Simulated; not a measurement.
# CH4, PBE: a self-consistent calculation at fixed positions

Program: an electronic-structure code (development build), plane waves with its own PAW datasets. The system is an isolated atom, molecule or cluster in a periodic box.

## Input

Lengths are in Å, energies in eV and positions fractional. Keys for the starting density, mixing and convergence are left out.

```yaml
crystal:
  lattice:
    - [9.747142, 0.0, 0.0]
    - [0.0, 10.158441, 0.0]
    - [0.0, 0.0, 9.783256]
  atoms:
    - { symbol: C, position: [0.470172437, 0.485470618, 0.478801012] }
    - { symbol: H, position: [0.453583873, 0.591382173, 0.439693126] }
    - { symbol: H, position: [0.425860232, 0.476851116, 0.575711783] }
    - { symbol: H, position: [0.430283341, 0.408617827, 0.424288217] }
    - { symbol: H, position: [0.574139768, 0.455884212, 0.486493901] }
kpoints:
  mp_grid: { grid: [1, 1, 1], shift: [0.0, 0.0, 0.0] }
magnetization:
  spin_polarized: false
scf:
  occupations: { method: fixed }
  lower_state_search: "off"
hamiltonian:
  pseudopotentials: { kind: paw }
  xc: pbe
basis:
  ecutwfc: 420
```

## Result

- Free energy: -315.3608 eV per cell, -63.0722 eV per atom (its zero depends on the PAW datasets)
- Valence electrons: 8
- k-points at the start of the run: 1
- Spin: not polarised

Electrons near each atom are the smooth valence density's integral over a sphere (radii in Å: C 1.06, H 0.66). The spheres may overlap, only waves up to 11 Å⁻¹ are summed, and the values aren't ionic charges.

| Atom | Electrons |
|---|---|
| C 1 | 4.70 |
| H 2 | 0.79 |
| H 3 | 0.93 |
| H 4 | 0.96 |
| H 5 | 0.91 |

Long-wave Fourier components of the smooth valence density, as its integral over the cell times exp(-iG·r), in electrons:

| h k l | d, Å | Re | Im |
|---|---|---|---|
| 0 1 0 | 10.158 | -7.32 | -0.74 |
| 0 0 1 | 9.783 | -7.32 | -0.94 |
| 1 0 0 | 9.747 | -7.24 | -1.39 |
| 0 1 1 | 7.047 | 6.66 | 1.47 |
| 0 1 -1 | 7.047 | 6.77 | -0.12 |
| 1 1 0 | 7.033 | 6.55 | 1.88 |
| 1 -1 0 | 7.033 | 6.72 | 0.60 |
| 1 0 1 | 6.905 | 6.49 | 2.09 |
| 1 0 -1 | 6.905 | 6.79 | 0.35 |
| 1 1 1 | 5.711 | -5.88 | -2.40 |
| 1 1 -1 | 5.711 | -6.18 | -0.96 |
| 1 -1 1 | 5.711 | -6.10 | -1.27 |
| 1 -1 -1 | 5.711 | -6.23 | 0.24 |
| 0 2 0 | 5.079 | 5.61 | 1.28 |

This state isn't known to be the ground state.
